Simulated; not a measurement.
# TmHg2O4I, r2SCAN: a self-consistent calculation at fixed positions

Program: an electronic-structure code (development build), plane waves with its own PAW datasets. The cell is a known structure type with other elements put in, at an estimated volume. It was generated, and needn't be a real material.

## Input

Lengths are in Å, energies in eV and positions fractional. Keys for the starting density, mixing and convergence are left out.

```yaml
crystal:
  lattice:
    - [3.794267, 0.0, 0.0]
    - [0.0, 3.794267, 0.0]
    - [0.0, 0.0, 9.257326]
  atoms:
    - { symbol: Tm, position: [0.0, 0.0, 0.0] }
    - { symbol: Hg, position: [0.5, 0.5, 0.7396] }
    - { symbol: Hg, position: [0.5, 0.5, 0.2604] }
    - { symbol: O, position: [0.5, 0.0, 0.856] }
    - { symbol: O, position: [0.0, 0.5, 0.856] }
    - { symbol: O, position: [0.5, 0.0, 0.144] }
    - { symbol: O, position: [0.0, 0.5, 0.144] }
    - { symbol: I, position: [0.0, 0.0, 0.5] }
kpoints:
  mp_grid: { grid: [5, 5, 2], shift: [0.5, 0.5, 0.5] }
magnetization:
  spin_polarized: false
scf:
  occupations: { method: fermi_dirac, width: 0.0706 }
  lower_state_search: standard
hamiltonian:
  pseudopotentials: { kind: paw }
  xc: r2scan
basis:
  ecutwfc: 500
```

## Result

- Free energy: -50376.8719 eV per cell, -6297.1090 eV per atom (its zero depends on the PAW datasets)
- Energy extrapolated to zero smearing: -50376.7720 eV per cell
- Valence electrons: 104
- k-points at the start of the run: 6
- Spin: not polarised

Electrons near each atom are the smooth valence density's integral over a sphere (radii in Å: Tm 1.40, Hg 1.40, O 0.95, I 1.40). The spheres may overlap, only waves up to 11 Å⁻¹ are summed, and the values aren't ionic charges.

| Atom | Electrons |
|---|---|
| Tm 1 | 20.91 |
| Hg 2 | 18.59 |
| Hg 3 | 18.59 |
| O 4 | 5.62 |
| O 5 | 5.62 |
| O 6 | 5.62 |
| O 7 | 5.62 |
| I 8 | 15.07 |

Long-wave Fourier components of the smooth valence density, as its integral over the cell times exp(-iG·r), in electrons:

| h k l | d, Å | Re | Im |
|---|---|---|---|
| 0 0 1 | 9.257 | 17.8 | 0.00 |
| 0 0 2 | 4.629 | -4.62 | 0.00 |
| 0 1 0 | 3.794 | 0.53 | 0.00 |
| 1 0 0 | 3.794 | 0.53 | 0.00 |
| 0 1 1 | 3.511 | 7.46 | 0.00 |
| 0 1 -1 | 3.511 | 7.46 | 0.00 |
| 1 0 1 | 3.511 | 7.46 | 0.00 |
| 1 0 -1 | 3.511 | 7.46 | 0.00 |
| 0 0 3 | 3.086 | -6.02 | 0.00 |
| 0 1 2 | 2.934 | 49.6 | 0.00 |
| 0 1 -2 | 2.934 | 49.6 | 0.00 |
| 1 0 2 | 2.934 | 49.6 | 0.00 |
| 1 0 -2 | 2.934 | 49.6 | 0.00 |
| 1 1 0 | 2.683 | 29.7 | 0.00 |

This state isn't known to be the ground state.
